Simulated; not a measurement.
# PHf, PBE: a self-consistent calculation at fixed positions

Program: an electronic-structure code (development build), plane waves with its own PAW datasets. The cell is a known structure type with other elements put in, then strained and with its atoms displaced. It was generated, and needn't be a real material.

## Input

Lengths are in Å, energies in eV and positions fractional. Keys for the starting density, mixing and convergence are left out.

```yaml
crystal:
  lattice:
    - [-0.022717, 2.655622, 2.580809]
    - [2.683198, -0.128529, 2.686621]
    - [2.574177, 2.652413, -0.019508]
  atoms:
    - { symbol: P, position: [0.014285, 0.911056, 0.070156] }
    - { symbol: Hf, position: [0.486975, 0.522102, 0.486913] }
kpoints:
  mp_grid: { grid: [6, 6, 6], shift: [0.0, 0.0, 0.0] }
magnetization:
  spin_polarized: false
scf:
  occupations: { method: fermi_dirac }
  lower_state_search: "off"
hamiltonian:
  pseudopotentials: { kind: paw }
  xc: pbe
basis:
  ecutwfc: 420
```

## Result

- Free energy: -16478.9004 eV per cell, -8239.4502 eV per atom (its zero depends on the PAW datasets)
- Energy extrapolated to zero smearing: -16478.8824 eV per cell
- Valence electrons: 31
- k-points at the start of the run: 112
- Spin: not polarised

Electrons near each atom are the smooth valence density's integral over a sphere (radii in Å: P 1.39, Hf 1.40). The spheres may overlap, only waves up to 11 Å⁻¹ are summed, and the values aren't ionic charges.

| Atom | Electrons |
|---|---|
| P 1 | 4.96 |
| Hf 2 | 24.08 |

Long-wave Fourier components of the smooth valence density, as the integral over the cell of the density times exp(-iG·r), in electrons:

| h k l | d, Å | Re | Im |
|---|---|---|---|
| 0 1 0 | 3.211 | -16.2 | 3.72 |
| 1 0 0 | 3.046 | -15.6 | -1.63 |
| 0 0 1 | 3.041 | -15.8 | -2.31 |
| 1 1 1 | 3.014 | -15.5 | -0.38 |
| 1 0 1 | 2.714 | 17.2 | 1.94 |
| 1 1 0 | 2.640 | 16.9 | -0.32 |
| 0 1 1 | 2.637 | 17.1 | -0.75 |
| 1 -1 0 | 1.938 | 11.6 | 2.37 |
| 0 1 -1 | 1.937 | 11.5 | -2.31 |
| 1 2 1 | 1.895 | 11.4 | -1.15 |
| 2 1 1 | 1.851 | 11.0 | 1.17 |
| 1 1 2 | 1.847 | 11.0 | 1.11 |
| 1 0 -1 | 1.837 | 11.0 | 0.05 |
| 1 -1 1 | 1.677 | -9.25 | -2.76 |

This state isn't known to be the ground state.
